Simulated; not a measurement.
# Ca2Cu2O4, PBE +U: a self-consistent calculation at fixed positions

Program: an electronic-structure code (development build), plane waves with its own PAW datasets. The cell matches entry 1525980 of the Crystallography Open Database, at 0.994 times its volume per atom.

## Input

Lengths are in Å, energies in eV and positions fractional. Keys for the starting density, mixing and convergence are left out.

```yaml
crystal:
  lattice:
    - [3.88977303, 3.88977303, 0.0]
    - [0.0, 3.88977303, 3.20504521]
    - [3.88977303, 0.0, 3.20504521]
  atoms:
    - { symbol: Ca, position: [0.25, 0.25, 0.25] }
    - { symbol: Ca, position: [0.75, 0.75, 0.75] }
    - { symbol: Cu, position: [0.0, 0.0, 0.0], spin: 1.0 }
    - { symbol: Cu, position: [0.5, 0.5, 0.5], spin: 1.0 }
    - { symbol: O, position: [0.25, 0.25, 0.75] }
    - { symbol: O, position: [0.75, 0.75, 0.25] }
    - { symbol: O, position: [0.25, 0.75, 0.25] }
    - { symbol: O, position: [0.75, 0.25, 0.75] }
kpoints:
  mp_grid: { grid: [4, 4, 4], shift: [0.0, 0.0, 0.0] }
magnetization:
  spin_polarized: true
scf:
  occupations: { method: fermi_dirac }
hamiltonian:
  pseudopotentials: { kind: paw }
  xc: pbe
  hubbard:
    projectors: all-electron-ortho-atomic
    sites: [{ species: Cu, l: d, u_eff: 1.92 }]
basis:
  ecutwfc: 420
```

## Result

- Free energy: -19157.2047 eV per cell, -2394.6506 eV per atom (its zero depends on the PAW datasets)
- Energy extrapolated to zero smearing: -19157.1839 eV per cell
- Valence electrons: 82
- k-points at the start of the run: 36 (the crystal's symmetry wasn't imposed)
- Spin: collinear
- Total spin moment of the cell: about 0.0 μB

Electrons near each atom are the smooth valence density's integral over a sphere (radii in Å: Ca 1.40, Cu 1.40, O 0.95). The spheres may overlap, only waves up to 11 Å⁻¹ are summed, and the values aren't ionic charges. The spin moments are the program's own, from other spheres that don't overlap.

| Atom | Electrons | Spin moment, μB |
|---|---|---|
| Ca 1 | 8.59 | 0.00 |
| Ca 2 | 8.59 | 0.00 |
| Cu 3 | 19.11 | -0.24 |
| Cu 4 | 19.11 | 0.24 |
| O 5 | 5.68 | 0.00 |
| O 6 | 5.68 | 0.00 |
| O 7 | 5.68 | 0.00 |
| O 8 | 5.68 | 0.00 |

Long-wave Fourier components of the smooth valence density, as its integral over the cell times exp(-iG·r), in electrons:

| h k l | d, Å | Re | Im |
|---|---|---|---|
| 1 1 0 | 3.890 | 18.2 | 0.00 |
| 1 0 1 | 3.890 | 18.2 | 0.00 |
| 0 1 1 | 3.205 | 36.6 | 0.00 |
| 0 1 -1 | 2.751 | 21.2 | 0.00 |
| 2 1 1 | 2.751 | 21.2 | 0.00 |
| 1 0 -1 | 2.474 | 35.6 | 0.00 |
| 1 2 1 | 2.474 | 35.6 | 0.00 |
| 1 -1 0 | 2.474 | 35.6 | 0.00 |
| 1 1 2 | 2.474 | 35.6 | 0.00 |
| 0 2 0 | 2.087 | 3.18 | 0.00 |
| 2 0 0 | 2.087 | 3.18 | 0.00 |
| 0 0 2 | 2.087 | 3.18 | 0.00 |
| 2 2 2 | 2.087 | 3.18 | 0.00 |
| 2 2 0 | 1.945 | 40.8 | 0.00 |

This state isn't known to be the ground state.
